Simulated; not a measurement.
# Ca2F2Sr2, r2SCAN: a self-consistent calculation at fixed positions

Program: an electronic-structure code (development build), plane waves with its own PAW datasets. The cell is a known structure type with other elements put in, then strained and with its atoms displaced. It was generated, and needn't be a real material.

## Input

Lengths are in Å, energies in eV and positions fractional. Keys for the starting density, mixing and convergence are left out.

```yaml
crystal:
  lattice:
    - [3.889357, -0.002243, 0.020643]
    - [-0.002243, 3.884686, -0.017632]
    - [0.045338, -0.038724, 8.562418]
  atoms:
    - { symbol: Ca, position: [0.981514, 0.501203, 0.193402] }
    - { symbol: Ca, position: [0.476457, 0.981956, 0.814097] }
    - { symbol: F, position: [0.973997, 0.010627, 0.990842] }
    - { symbol: F, position: [0.513412, 0.486114, 0.988077] }
    - { symbol: Sr, position: [0.039341, 0.543344, 0.640009] }
    - { symbol: Sr, position: [0.45601, 0.962063, 0.330587] }
kpoints:
  mp_grid: { grid: [5, 5, 2], shift: [0.0, 0.5, 0.0] }
magnetization:
  spin_polarized: false
scf:
  occupations: { method: fermi_dirac }
  lower_state_search: "off"
hamiltonian:
  pseudopotentials: { kind: paw }
  xc: r2scan
basis:
  ecutwfc: 500
```

## Result

- Free energy: -12373.1714 eV per cell, -2062.1952 eV per atom (its zero depends on the PAW datasets)
- Energy extrapolated to zero smearing: -12373.0719 eV per cell
- Valence electrons: 54
- k-points at the start of the run: 26
- Spin: not polarised

Electrons near each atom are the smooth valence density's integral over a sphere (radii in Å: Ca 1.40, F 0.96, Sr 1.40). The spheres may overlap, only waves up to 11 Å⁻¹ are summed, and the values aren't ionic charges.

| Atom | Electrons |
|---|---|
| Ca 1 | 8.60 |
| Ca 2 | 8.55 |
| F 3 | 6.71 |
| F 4 | 6.71 |
| Sr 5 | 8.22 |
| Sr 6 | 8.27 |

Long-wave Fourier components of the smooth valence density, as its integral over the cell times exp(-iG·r), in electrons:

| h k l | d, Å | Re | Im |
|---|---|---|---|
| 0 0 1 | 8.562 | 10.2 | -0.20 |
| 0 0 2 | 4.281 | -2.48 | 1.31 |
| 1 0 0 | 3.889 | 0.01 | -1.70 |
| 0 1 0 | 3.885 | 0.02 | 2.79 |
| 1 0 1 | 3.555 | 0.04 | -0.29 |
| 0 1 -1 | 3.550 | 1.58 | -5.20 |
| 1 0 -1 | 3.527 | -2.29 | 6.10 |
| 0 1 1 | 3.526 | 0.50 | 0.90 |
| 1 0 2 | 2.894 | 1.85 | -13.1 |
| 0 1 -2 | 2.890 | -1.03 | -17.1 |
| 0 1 2 | 2.864 | -1.09 | 12.8 |
| 1 0 -2 | 2.864 | 0.25 | 17.5 |
| 0 0 3 | 2.854 | 9.48 | 5.29 |
| 1 -1 0 | 2.750 | -8.04 | -0.77 |

This state isn't known to be the ground state.
